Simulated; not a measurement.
# Pb4V3O8Br, r2SCAN: a self-consistent calculation at fixed positions

Program: an electronic-structure code (development build), plane waves with its own PAW datasets. The cell is a known structure type with other elements put in, at an estimated volume. It was generated, and needn't be a real material.

## Input

Lengths are in Å, energies in eV and positions fractional. Keys for the starting density, mixing and convergence are left out.

```yaml
crystal:
  lattice:
    - [4.01869374, 0.0, 0.0]
    - [0.0, 4.01869374, 0.0]
    - [0.0, 0.0, 15.69545844]
  atoms:
    - { symbol: Pb, position: [0.0, 0.0, 0.0] }
    - { symbol: Pb, position: [0.0, 0.0, 0.237] }
    - { symbol: Pb, position: [0.0, 0.0, 0.501] }
    - { symbol: Pb, position: [0.0, 0.0, 0.745] }
    - { symbol: V, position: [0.5, 0.5, 0.363] }
    - { symbol: V, position: [0.5, 0.5, 0.619] }
    - { symbol: V, position: [0.5, 0.5, 0.87] }
    - { symbol: O, position: [0.5, 0.0, 0.339] }
    - { symbol: O, position: [0.0, 0.5, 0.339] }
    - { symbol: O, position: [0.5, 0.5, 0.478] }
    - { symbol: O, position: [0.5, 0.0, 0.607] }
    - { symbol: O, position: [0.0, 0.5, 0.607] }
    - { symbol: O, position: [0.5, 0.5, 0.747] }
    - { symbol: O, position: [0.5, 0.0, 0.915] }
    - { symbol: O, position: [0.0, 0.5, 0.915] }
    - { symbol: Br, position: [0.5, 0.5, 0.121] }
kpoints:
  mp_grid: { grid: [5, 5, 2], shift: [0.0, 0.0, 0.5] }
magnetization:
  spin_polarized: false
scf:
  occupations: { method: fermi_dirac, width: 0.0911 }
  lower_state_search: "off"
hamiltonian:
  pseudopotentials: { kind: paw }
  xc: r2scan
basis:
  ecutwfc: 500
```

## Result

- Free energy: -63780.9580 eV per cell, -3986.3099 eV per atom (its zero depends on the PAW datasets)
- Energy extrapolated to zero smearing: -63780.7446 eV per cell
- Valence electrons: 150
- k-points at the start of the run: 6
- Spin: not polarised

Electrons near each atom are the smooth valence density's integral over a sphere (radii in Å: Pb 1.40, V 1.40, O 0.95, Br 1.40). The spheres may overlap, only waves up to 11 Å⁻¹ are summed, and the values aren't ionic charges.

| Atom | Electrons |
|---|---|
| Pb 1 | 11.89 |
| Pb 2 | 11.80 |
| Pb 3 | 11.76 |
| Pb 4 | 11.75 |
| V 5 | 12.73 |
| V 6 | 12.58 |
| V 7 | 12.26 |
| O 8 | 5.65 |
| O 9 | 5.65 |
| O 10 | 5.67 |
| O 11 | 5.67 |
| O 12 | 5.67 |
| O 13 | 5.65 |
| O 14 | 5.64 |
| O 15 | 5.64 |
| Br 16 | 6.10 |

Long-wave Fourier components of the smooth valence density, as its integral over the cell times exp(-iG·r), in electrons:

| h k l | d, Å | Re | Im |
|---|---|---|---|
| 0 0 1 | 15.695 | -14.7 | 12.2 |
| 0 0 2 | 7.848 | 1.85 | 13.3 |
| 0 0 3 | 5.232 | 13.2 | 17.6 |
| 0 1 0 | 4.019 | -5.95 | 0.00 |
| 1 0 0 | 4.019 | -5.95 | 0.00 |
| 0 0 4 | 3.924 | -7.70 | -2.83 |
| 0 1 1 | 3.893 | 9.39 | -7.81 |
| 0 1 -1 | 3.893 | 9.39 | 7.81 |
| 1 0 1 | 3.893 | 9.39 | -7.81 |
| 1 0 -1 | 3.893 | 9.39 | 7.81 |
| 0 1 2 | 3.577 | 1.45 | -8.54 |
| 0 1 -2 | 3.577 | 1.45 | 8.54 |
| 1 0 2 | 3.577 | 1.45 | -8.54 |
| 1 0 -2 | 3.577 | 1.45 | 8.54 |

This state isn't known to be the ground state.
